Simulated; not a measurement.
# F8Na2Au2, r2SCAN: a self-consistent calculation at fixed positions

Program: an electronic-structure code (development build), plane waves with its own PAW datasets. The cell is strained, with displaced atoms. It was generated, and needn't be a real material.

## Input

Lengths are in Å, energies in eV and positions fractional. Keys for the starting density, mixing and convergence are left out.

```yaml
crystal:
  lattice:
    - [0.014276, 5.612876, -0.015585]
    - [5.622619, 0.014276, 0.001425]
    - [2.817122, 2.828069, -5.199681]
  atoms:
    - { symbol: F, position: [0.848309, 0.307017, 0.716724] }
    - { symbol: F, position: [0.301983, 0.4715, 0.748499] }
    - { symbol: F, position: [0.476884, 0.958835, 0.715689] }
    - { symbol: F, position: [0.969962, 0.826488, 0.730153] }
    - { symbol: F, position: [0.68762, 0.546119, 0.272161] }
    - { symbol: F, position: [0.191217, 0.679905, 0.294567] }
    - { symbol: F, position: [0.043109, 0.194816, 0.27329] }
    - { symbol: F, position: [0.535895, 0.02859, 0.269943] }
    - { symbol: Na, position: [0.233234, 0.242475, 0.513584] }
    - { symbol: Na, position: [0.751802, 0.733116, 0.501731] }
    - { symbol: Au, position: [0.524462, 0.99351, 0.00605] }
    - { symbol: Au, position: [0.993584, 0.519454, 0.991774] }
kpoints:
  mp_grid: { grid: [4, 4, 4], shift: [0.5, 0.5, 0.0] }
magnetization:
  spin_polarized: false
scf:
  occupations: { method: methfessel_paxton, width: 0.0597 }
  lower_state_search: "off"
hamiltonian:
  pseudopotentials: { kind: paw }
  xc: r2scan
basis:
  ecutwfc: 500
```

## Result

- Free energy: -35780.9948 eV per cell, -2981.7496 eV per atom (its zero depends on the PAW datasets)
- Energy extrapolated to zero smearing: -35780.9948 eV per cell
- Valence electrons: 112
- k-points at the start of the run: 32
- Spin: not polarised

Electrons near each atom are the smooth valence density's integral over a sphere (radii in Å: F 0.96, Na 1.40, Au 1.40). The spheres may overlap, only waves up to 11 Å⁻¹ are summed, and the values aren't ionic charges.

| Atom | Electrons |
|---|---|
| F 1 | 6.69 |
| F 2 | 6.74 |
| F 3 | 6.66 |
| F 4 | 6.75 |
| F 5 | 6.72 |
| F 6 | 6.67 |
| F 7 | 6.67 |
| F 8 | 6.75 |
| Na 9 | 8.43 |
| Na 10 | 8.33 |
| Au 11 | 17.92 |
| Au 12 | 18.16 |

Long-wave Fourier components of the smooth valence density, as the integral over the cell of the density times exp(-iG·r), in electrons:

| h k l | d, Å | Re | Im |
|---|---|---|---|
| 0 0 1 | 5.192 | 7.47 | 1.05 |
| 1 0 1 | 4.949 | -0.20 | 6.09 |
| 0 1 0 | 4.946 | -0.13 | 3.07 |
| 0 1 1 | 4.943 | 0.45 | 1.36 |
| 1 0 0 | 4.926 | 2.50 | 2.06 |
| 1 1 1 | 3.982 | -23.4 | 5.52 |
| 1 -1 0 | 3.962 | -22.8 | 3.80 |
| 1 1 2 | 3.166 | -38.2 | 3.87 |
| 1 -1 1 | 3.156 | -35.5 | 0.67 |
| 1 1 0 | 3.155 | -37.2 | -0.21 |
| 1 -1 -1 | 3.143 | -32.3 | 0.53 |
| 1 0 2 | 2.954 | 2.03 | 5.14 |
| 0 1 -1 | 2.949 | -0.59 | 1.62 |
| 0 1 2 | 2.947 | -3.09 | -3.05 |

This state isn't known to be the ground state.
